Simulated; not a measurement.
# Ge2Y2Au2, PBE: a self-consistent calculation at fixed positions

Program: an electronic-structure code (development build), plane waves with its own PAW datasets. The cell is a known structure type with other elements put in, then strained and with its atoms displaced. It was generated, and needn't be a real material.

## Input

Lengths are in Å, energies in eV and positions fractional. Keys for the starting density, mixing and convergence are left out.

```yaml
crystal:
  lattice:
    - [4.398098, 0.028802, -0.046165]
    - [-2.174105, 3.830969, -0.007875]
    - [-0.08124, -0.062907, 7.571638]
  atoms:
    - { symbol: Ge, position: [0.32566, 0.649548, 0.785874] }
    - { symbol: Ge, position: [0.659317, 0.381763, 0.274329] }
    - { symbol: "Y", position: [0.958658, 0.964048, 0.033353] }
    - { symbol: "Y", position: [0.058246, 0.975149, 0.528608] }
    - { symbol: Au, position: [0.352689, 0.719157, 0.226831] }
    - { symbol: Au, position: [0.682475, 0.365683, 0.731237] }
kpoints:
  mp_grid: { grid: [5, 5, 3], shift: [0.0, 0.0, 0.5] }
magnetization:
  spin_polarized: false
scf:
  occupations: { method: fermi_dirac }
  lower_state_search: "off"
hamiltonian:
  pseudopotentials: { kind: paw }
  xc: pbe
basis:
  ecutwfc: 420
```

## Result

- Free energy: -42590.1657 eV per cell, -7098.3609 eV per atom (its zero depends on the PAW datasets)
- Energy extrapolated to zero smearing: -42590.1394 eV per cell
- Valence electrons: 88
- k-points at the start of the run: 38
- Spin: not polarised

Electrons near each atom are the smooth valence density's integral over a sphere (radii in Å: Ge 1.40, Y 1.40, Au 1.40). The spheres may overlap, only waves up to 11 Å⁻¹ are summed, and the values aren't ionic charges.

| Atom | Electrons |
|---|---|
| Ge 1 | 13.15 |
| Ge 2 | 13.16 |
| Y 3 | 8.90 |
| Y 4 | 8.87 |
| Au 5 | 18.10 |
| Au 6 | 18.06 |

Long-wave Fourier components of the smooth valence density, as the integral over the cell of the density times exp(-iG·r), in electrons:

| h k l | d, Å | Re | Im |
|---|---|---|---|
| 0 0 1 | 7.570 | 1.36 | -0.39 |
| 0 1 0 | 3.845 | -13.5 | 7.32 |
| 1 0 0 | 3.838 | -12.5 | 0.40 |
| 1 -1 0 | 3.796 | -9.44 | -6.50 |
| 0 0 2 | 3.785 | -34.7 | -4.27 |
| 1 0 -1 | 3.460 | 3.14 | -5.83 |
| 0 1 -1 | 3.450 | -6.95 | 11.1 |
| 1 -1 -1 | 3.407 | -3.35 | 9.39 |
| 0 1 1 | 3.406 | 7.58 | 1.71 |
| 1 0 1 | 3.387 | -4.12 | 0.40 |
| 1 -1 1 | 3.380 | 2.00 | 9.81 |
| 1 0 -2 | 2.731 | 26.0 | 2.07 |
| 0 1 -2 | 2.719 | 27.9 | 4.18 |
| 1 -1 -2 | 2.694 | 25.5 | 3.58 |

This state isn't known to be the ground state.
